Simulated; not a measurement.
# Te14Ag7Sb7, r2SCAN: a self-consistent calculation at fixed positions

Program: an electronic-structure code (development build), plane waves with its own PAW datasets. The cell is a slab in vacuum. It was generated, and needn't be a real material.

## Input

Lengths are in Å, energies in eV and positions fractional. Keys for the starting density, mixing and convergence are left out.

```yaml
crystal:
  lattice:
    - [4.331661, 0.0, 0.0]
    - [-2.197912, 3.739961, 0.0]
    - [0.0, 0.0, 60.540557]
  atoms:
    - { symbol: Te, position: [0.032895, 0.90811, 0.044393] }
    - { symbol: Te, position: [0.755423, 0.320653, 0.158361] }
    - { symbol: Te, position: [0.391468, 0.684862, 0.268586] }
    - { symbol: Te, position: [0.017492, 0.053401, 0.38033] }
    - { symbol: Te, position: [0.57788, 0.385754, 0.493781] }
    - { symbol: Te, position: [0.278603, 0.791152, 0.613962] }
    - { symbol: Te, position: [0.873008, 0.135503, 0.726187] }
    - { symbol: Te, position: [0.442787, 0.565854, 0.096851] }
    - { symbol: Te, position: [0.014555, 0.955363, 0.213204] }
    - { symbol: Te, position: [0.60052, 0.331402, 0.32702] }
    - { symbol: Te, position: [0.285578, 0.717778, 0.442528] }
    - { symbol: Te, position: [0.906058, 0.071205, 0.557008] }
    - { symbol: Te, position: [0.570836, 0.506454, 0.666049] }
    - { symbol: Te, position: [0.102728, 0.85994, 0.784864] }
    - { symbol: Ag, position: [0.501784, 0.656577, 0.012188] }
    - { symbol: Ag, position: [0.982325, 0.930231, 0.129553] }
    - { symbol: Ag, position: [0.63536, 0.288908, 0.240343] }
    - { symbol: Ag, position: [0.277373, 0.675677, 0.35541] }
    - { symbol: Ag, position: [0.892978, 0.016806, 0.463213] }
    - { symbol: Ag, position: [0.499234, 0.413687, 0.580572] }
    - { symbol: Ag, position: [0.114277, 0.743344, 0.693971] }
    - { symbol: Sb, position: [0.766124, 0.196533, 0.071074] }
    - { symbol: Sb, position: [0.352878, 0.550978, 0.178942] }
    - { symbol: Sb, position: [0.918269, 0.965288, 0.298014] }
    - { symbol: Sb, position: [0.657748, 0.392849, 0.410663] }
    - { symbol: Sb, position: [0.249228, 0.793551, 0.521896] }
    - { symbol: Sb, position: [0.853588, 0.128845, 0.632884] }
    - { symbol: Sb, position: [0.466459, 0.519444, 0.754803] }
kpoints:
  mp_grid: { grid: [5, 5, 1], shift: [0.0, 0.5, 0.0] }
magnetization:
  spin_polarized: false
scf:
  occupations: { method: fermi_dirac }
  lower_state_search: "off"
hamiltonian:
  pseudopotentials: { kind: paw }
  xc: r2scan
basis:
  ecutwfc: 500
```

## Result

- Free energy: -196645.1016 eV per cell, -7023.0393 eV per atom (its zero depends on the PAW datasets)
- Energy extrapolated to zero smearing: -196644.9652 eV per cell
- Valence electrons: 462
- k-points at the start of the run: 13
- Spin: not polarised

Electrons near each atom are the smooth valence density's integral over a sphere (radii in Å: Te 1.40, Ag 1.40, Sb 1.40). The spheres may overlap, only waves up to 11 Å⁻¹ are summed, and the values aren't ionic charges.

| Atom | Electrons |
|---|---|
| Te 1 | 14.18 |
| Te 2 | 14.29 |
| Te 3 | 14.16 |
| Te 4 | 14.10 |
| Te 5 | 14.11 |
| Te 6 | 14.34 |
| Te 7 | 14.11 |
| Te 8 | 14.15 |
| Te 9 | 14.06 |
| Te 10 | 14.10 |
| Te 11 | 14.16 |
| Te 12 | 14.10 |
| Te 13 | 14.07 |
| Te 14 | 13.99 |
| Ag 15 | 17.84 |
| Ag 16 | 17.95 |
| Ag 17 | 17.97 |
| Ag 18 | 18.00 |
| Ag 19 | 18.07 |
| Ag 20 | 18.01 |
| Ag 21 | 17.95 |
| Sb 22 | 13.08 |
| Sb 23 | 13.11 |
| Sb 24 | 12.99 |
| Sb 25 | 12.88 |
| Sb 26 | 12.89 |
| Sb 27 | 13.19 |
| Sb 28 | 12.91 |

Long-wave Fourier components of the smooth valence density, as its integral over the cell times exp(-iG·r), in electrons:

| h k l | d, Å | Re | Im |
|---|---|---|---|
| 0 0 1 | 60.541 | -86.8 | -69.0 |
| 0 0 2 | 30.270 | -21.7 | -83.4 |
| 0 0 3 | 20.180 | 20.9 | -52.6 |
| 0 0 4 | 15.135 | 15.7 | -11.3 |
| 0 0 5 | 12.108 | 5.30 | -3.55 |
| 0 0 6 | 10.090 | -10.6 | -5.22 |
| 0 0 7 | 8.649 | -2.23 | -29.9 |
| 0 0 8 | 7.568 | 12.1 | -2.45 |
| 0 0 9 | 6.727 | 15.8 | -37.0 |
| 0 0 10 | 6.054 | -13.8 | 11.1 |
| 0 0 11 | 5.504 | 0.13 | 3.63 |
| 0 0 12 | 5.045 | -1.05 | -11.6 |
| 0 0 13 | 4.657 | 21.9 | -13.0 |
| 0 0 14 | 4.324 | 12.4 | -13.2 |

This state isn't known to be the ground state.
